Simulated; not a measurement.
# Ga9K3, revPBE: a self-consistent calculation at fixed positions

Program: an electronic-structure code (development build), plane waves with its own PAW datasets. The cell is strained, with displaced atoms. It was generated, and needn't be a real material.

## Input

Lengths are in Å, energies in eV and positions fractional. Keys for the starting density, mixing and convergence are left out.

```yaml
crystal:
  lattice:
    - [-0.065221, 6.13431, 0.004052]
    - [6.298864, -0.065221, -0.071909]
    - [3.201576, 3.029768, -7.601923]
  atoms:
    - { symbol: Ga, position: [0.392054, 0.694175, 0.217978] }
    - { symbol: Ga, position: [0.324538, 0.60201, 0.78216] }
    - { symbol: Ga, position: [0.406868, 0.091285, 0.215724] }
    - { symbol: Ga, position: [0.920419, 0.610771, 0.784889] }
    - { symbol: Ga, position: [0.238641, 0.427255, 0.54989] }
    - { symbol: Ga, position: [0.567131, 0.781537, 0.4315] }
    - { symbol: Ga, position: [0.225711, 0.015814, 0.539967] }
    - { symbol: Ga, position: [0.962904, 0.765629, 0.459191] }
    - { symbol: K, position: [0.857701, 0.370422, 0.254856] }
    - { symbol: K, position: [0.640449, 0.125189, 0.741899] }
    - { symbol: K, position: [0.987104, 0.996778, 0.002691] }
    - { symbol: Ga, position: [0.499068, 0.517103, 0.005068] }
kpoints:
  mp_grid: { grid: [3, 3, 3], shift: [0.0, 0.0, 0.0] }
magnetization:
  spin_polarized: false
scf:
  occupations: { method: fermi_dirac, width: 0.0161 }
  lower_state_search: "off"
hamiltonian:
  pseudopotentials: { kind: paw }
  xc: revpbe
basis:
  ecutwfc: 420
```

## Result

- Free energy: -38706.9282 eV per cell, -3225.5773 eV per atom (its zero depends on the PAW datasets)
- Energy extrapolated to zero smearing: -38706.9280 eV per cell
- Valence electrons: 144
- k-points at the start of the run: 14
- Spin: not polarised

Electrons near each atom are the smooth valence density's integral over a sphere (radii in Å: Ga 1.40, K 1.40). The spheres may overlap, only waves up to 11 Å⁻¹ are summed, and the values aren't ionic charges.

| Atom | Electrons |
|---|---|
| Ga 1 | 12.13 |
| Ga 2 | 12.05 |
| Ga 3 | 12.12 |
| Ga 4 | 12.07 |
| Ga 5 | 12.00 |
| Ga 6 | 12.14 |
| Ga 7 | 12.05 |
| Ga 8 | 12.00 |
| K 9 | 7.85 |
| K 10 | 7.85 |
| K 11 | 7.86 |
| Ga 12 | 12.17 |

Long-wave Fourier components of the smooth valence density, as its integral over the cell times exp(-iG·r), in electrons:

| h k l | d, Å | Re | Im |
|---|---|---|---|
| 0 0 1 | 7.566 | -16.5 | -1.93 |
| 0 1 1 | 5.861 | -11.5 | -24.5 |
| 0 1 0 | 5.767 | -12.0 | 26.5 |
| 1 0 0 | 5.686 | -14.8 | -22.2 |
| 1 0 1 | 5.682 | -10.3 | 27.9 |
| 1 -1 0 | 4.440 | 3.34 | 2.49 |
| 1 1 1 | 4.348 | 1.67 | 0.27 |
| 0 1 2 | 3.981 | -10.2 | -1.23 |
| 1 0 -1 | 3.898 | -10.4 | -4.90 |
| 1 0 2 | 3.894 | -6.87 | 0.25 |
| 0 1 -1 | 3.894 | -10.4 | 4.81 |
| 1 -1 -1 | 3.858 | 2.48 | 0.80 |
| 1 -1 1 | 3.802 | 2.39 | 3.71 |
| 1 1 2 | 3.795 | 5.48 | -2.98 |

This state isn't known to be the ground state.
